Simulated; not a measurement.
# Cu2Sc2O4, PBE +U: a self-consistent calculation at fixed positions

Program: an electronic-structure code (development build), plane waves with its own PAW datasets. The cell matches entry 4000166 of the Crystallography Open Database, at 1.036 times its volume per atom.

## Input

Lengths are in Å, energies in eV and positions fractional. Keys for the starting density, mixing and convergence are left out.

```yaml
crystal:
  lattice:
    - [3.2741879, 0.0, 0.0]
    - [-1.63709395, 2.83553152, 0.0]
    - [0.0, 0.0, 11.55887394]
  atoms:
    - { symbol: Cu, position: [0.3333, 0.6667, 0.25] }
    - { symbol: Cu, position: [0.6666, 0.3333, 0.75] }
    - { symbol: Sc, position: [0.0, 0.0, 0.0] }
    - { symbol: Sc, position: [0.0, 0.0, 0.5] }
    - { symbol: O, position: [0.3333, 0.6667, 0.08984] }
    - { symbol: O, position: [0.6666, 0.3333, 0.58984] }
    - { symbol: O, position: [0.3333, 0.6667, 0.41016] }
    - { symbol: O, position: [0.6667, 0.3334, 0.91016] }
kpoints:
  mp_grid: { grid: [6, 6, 2], shift: [0.0, 0.0, 0.5] }
magnetization:
  spin_polarized: false
scf:
  occupations: { method: fermi_dirac }
hamiltonian:
  pseudopotentials: { kind: paw }
  xc: pbe
  hubbard:
    projectors: all-electron-ortho-atomic
    sites: [{ species: Cu, l: d, u_eff: 5.34 }]
basis:
  ecutwfc: 420
```

## Result

- Free energy: -19799.3458 eV per cell, -2474.9182 eV per atom (its zero depends on the PAW datasets)
- Energy extrapolated to zero smearing: -19799.3458 eV per cell
- Valence electrons: 84
- k-points at the start of the run: 36
- Spin: not polarised

Electrons near each atom are the smooth valence density's integral over a sphere (radii in Å: Cu 1.40, Sc 1.40, O 0.95). The spheres may overlap, only waves up to 11 Å⁻¹ are summed, and the values aren't ionic charges.

| Atom | Electrons |
|---|---|
| Cu 1 | 18.92 |
| Cu 2 | 18.92 |
| Sc 3 | 9.81 |
| Sc 4 | 9.81 |
| O 5 | 5.73 |
| O 6 | 5.73 |
| O 7 | 5.73 |
| O 8 | 5.73 |

Eigenvalues of the Hubbard occupation matrices (for one spin):

- Cu 1 3d: 0.89 1.00 1.00 1.00 1.00
- Cu 2 3d: 0.89 1.00 1.00 1.00 1.00

Long-wave Fourier components of the smooth valence density, as its integral over the cell times exp(-iG·r), in electrons:

| h k l | d, Å | Re | Im |
|---|---|---|---|
| 0 0 2 | 5.779 | -7.23 | 0.00 |
| 0 0 4 | 2.890 | 29.8 | 0.00 |
| 0 1 0 | 2.836 | -11.0 | 0.00 |
| 1 0 0 | 2.836 | -11.0 | -0.01 |
| 1 -1 0 | 2.836 | -11.0 | -0.01 |
| 0 1 1 | 2.754 | 32.1 | 0.00 |
| 0 1 -1 | 2.754 | -32.1 | 0.00 |
| 1 0 1 | 2.754 | -32.1 | -0.01 |
| 1 0 -1 | 2.754 | 32.1 | 0.01 |
| 1 -1 1 | 2.754 | 32.1 | 0.01 |
| 1 -1 -1 | 2.754 | -32.1 | -0.01 |
| 0 1 2 | 2.546 | 20.8 | 0.00 |
| 0 1 -2 | 2.546 | 20.8 | 0.00 |
| 1 0 2 | 2.546 | 20.8 | 0.01 |

This state isn't known to be the ground state.
